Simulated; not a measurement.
# Nb4Hf6Si6, r2SCAN: a self-consistent calculation at fixed positions

Program: an electronic-structure code (development build), plane waves with its own PAW datasets. The cell is a known structure type with other elements put in, at an estimated volume. It was generated, and needn't be a real material.

## Input

Lengths are in Å, energies in eV and positions fractional. Keys for the starting density, mixing and convergence are left out.

```yaml
crystal:
  lattice:
    - [3.825158, 6.625364, 0.0]
    - [-3.825158, 6.625364, 0.0]
    - [0.0, 0.0, 5.288903]
  atoms:
    - { symbol: Nb, position: [0.3333, 0.3334, 0.0] }
    - { symbol: Nb, position: [0.6666, 0.6667, 0.5] }
    - { symbol: Nb, position: [0.6667, 0.6666, 0.0] }
    - { symbol: Nb, position: [0.3334, 0.3333, 0.5] }
    - { symbol: Hf, position: [0.244, 0.756, 0.25] }
    - { symbol: Hf, position: [0.244, 0.0, 0.75] }
    - { symbol: Hf, position: [0.0, 0.244, 0.25] }
    - { symbol: Hf, position: [0.756, 0.244, 0.75] }
    - { symbol: Hf, position: [0.756, 0.0, 0.25] }
    - { symbol: Hf, position: [0.0, 0.756, 0.75] }
    - { symbol: Si, position: [0.61, 0.39, 0.25] }
    - { symbol: Si, position: [0.61, 0.0, 0.75] }
    - { symbol: Si, position: [0.0, 0.61, 0.25] }
    - { symbol: Si, position: [0.39, 0.61, 0.75] }
    - { symbol: Si, position: [0.39, 0.0, 0.25] }
    - { symbol: Si, position: [0.0, 0.39, 0.75] }
kpoints:
  mp_grid: { grid: [3, 3, 4], shift: [0.0, 0.0, 0.5] }
magnetization:
  spin_polarized: false
scf:
  occupations: { method: fermi_dirac, width: 0.0415 }
  lower_state_search: "off"
hamiltonian:
  pseudopotentials: { kind: paw }
  xc: r2scan
basis:
  ecutwfc: 500
```

## Result

- Free energy: -116499.9316 eV per cell, -7281.2457 eV per atom (its zero depends on the PAW datasets)
- Energy extrapolated to zero smearing: -116499.9033 eV per cell
- Valence electrons: 232
- k-points at the start of the run: 12
- Spin: not polarised

Electrons near each atom are the smooth valence density's integral over a sphere (radii in Å: Nb 1.40, Hf 1.40, Si 1.40). The spheres may overlap, only waves up to 11 Å⁻¹ are summed, and the values aren't ionic charges.

| Atom | Electrons |
|---|---|
| Nb 1 | 11.63 |
| Nb 2 | 11.63 |
| Nb 3 | 11.63 |
| Nb 4 | 11.63 |
| Hf 5 | 24.10 |
| Hf 6 | 24.10 |
| Hf 7 | 24.10 |
| Hf 8 | 24.10 |
| Hf 9 | 24.10 |
| Hf 10 | 24.10 |
| Si 11 | 3.80 |
| Si 12 | 3.80 |
| Si 13 | 3.80 |
| Si 14 | 3.80 |
| Si 15 | 3.80 |
| Si 16 | 3.80 |

Long-wave Fourier components of the smooth valence density, as its integral over the cell times exp(-iG·r), in electrons:

| h k l | d, Å | Re | Im |
|---|---|---|---|
| 1 0 0 | 6.625 | 24.9 | 0.00 |
| 0 1 0 | 6.625 | 24.9 | 0.00 |
| 1 1 0 | 6.625 | 25.0 | 0.00 |
| 1 -1 0 | 3.825 | -7.58 | 0.00 |
| 2 1 0 | 3.825 | -7.58 | 0.00 |
| 1 2 0 | 3.825 | -7.58 | 0.00 |
| 2 0 0 | 3.313 | -48.3 | 0.00 |
| 0 2 0 | 3.313 | -48.3 | 0.00 |
| 2 2 0 | 3.313 | -48.3 | 0.00 |
| 1 -1 1 | 3.099 | 62.8 | 0.00 |
| 1 -1 -1 | 3.099 | -62.8 | 0.00 |
| 1 2 1 | 3.099 | 62.8 | 0.00 |
| 1 2 -1 | 3.099 | -62.8 | 0.00 |
| 2 1 1 | 3.099 | -62.8 | 0.00 |

This state isn't known to be the ground state.
